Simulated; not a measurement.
# Rh2Si4, PBE: a self-consistent calculation at fixed positions

Program: an electronic-structure code (development build), plane waves with its own PAW datasets. The cell is a known structure type with other elements put in, at an estimated volume. It was generated, and needn't be a real material.

## Input

Lengths are in Å, energies in eV and positions fractional. Keys for the starting density, mixing and convergence are left out.

```yaml
crystal:
  lattice:
    - [5.576447, 0.0, 0.0]
    - [0.0, 3.419205, 0.0]
    - [0.0, 0.0, 4.876415]
  atoms:
    - { symbol: Rh, position: [0.25, 0.25, 0.1535] }
    - { symbol: Rh, position: [0.75, 0.75, 0.8465] }
    - { symbol: Si, position: [0.058, 0.25, 0.632] }
    - { symbol: Si, position: [0.442, 0.25, 0.632] }
    - { symbol: Si, position: [0.558, 0.75, 0.368] }
    - { symbol: Si, position: [0.942, 0.75, 0.368] }
kpoints:
  mp_grid: { grid: [3, 5, 4], shift: [0.0, 0.0, 0.5] }
magnetization:
  spin_polarized: false
scf:
  occupations: { method: fermi_dirac, width: 0.0387 }
  lower_state_search: "off"
hamiltonian:
  pseudopotentials: { kind: paw }
  xc: pbe
basis:
  ecutwfc: 420
```

## Result

- Free energy: -15348.1544 eV per cell, -2558.0257 eV per atom (its zero depends on the PAW datasets)
- Energy extrapolated to zero smearing: -15348.1445 eV per cell
- Valence electrons: 50
- k-points at the start of the run: 12
- Spin: not polarised

Electrons near each atom are the smooth valence density's integral over a sphere (radii in Å: Rh 1.40, Si 1.40). The spheres may overlap, only waves up to 11 Å⁻¹ are summed, and the values aren't ionic charges.

| Atom | Electrons |
|---|---|
| Rh 1 | 16.25 |
| Rh 2 | 16.25 |
| Si 3 | 3.96 |
| Si 4 | 3.96 |
| Si 5 | 3.96 |
| Si 6 | 3.96 |

Long-wave Fourier components of the smooth valence density, as its integral over the cell times exp(-iG·r), in electrons:

| h k l | d, Å | Re | Im |
|---|---|---|---|
| 0 0 1 | 4.876 | 9.38 | 0.00 |
| 1 0 1 | 3.671 | -18.6 | 0.00 |
| 1 0 -1 | 3.671 | 18.6 | 0.00 |
| 1 1 0 | 2.915 | -22.4 | 0.00 |
| 1 -1 0 | 2.915 | 22.4 | 0.00 |
| 0 1 1 | 2.800 | -14.1 | 0.00 |
| 0 1 -1 | 2.800 | 14.1 | 0.00 |
| 2 0 0 | 2.788 | -17.6 | 0.00 |
| 1 1 1 | 2.502 | -9.52 | 0.00 |
| 1 1 -1 | 2.502 | -9.52 | 0.00 |
| 1 -1 1 | 2.502 | 9.52 | 0.00 |
| 1 -1 -1 | 2.502 | 9.52 | 0.00 |
| 0 0 2 | 2.438 | -6.11 | 0.00 |
| 2 0 1 | 2.421 | -10.8 | 0.00 |

This state isn't known to be the ground state.
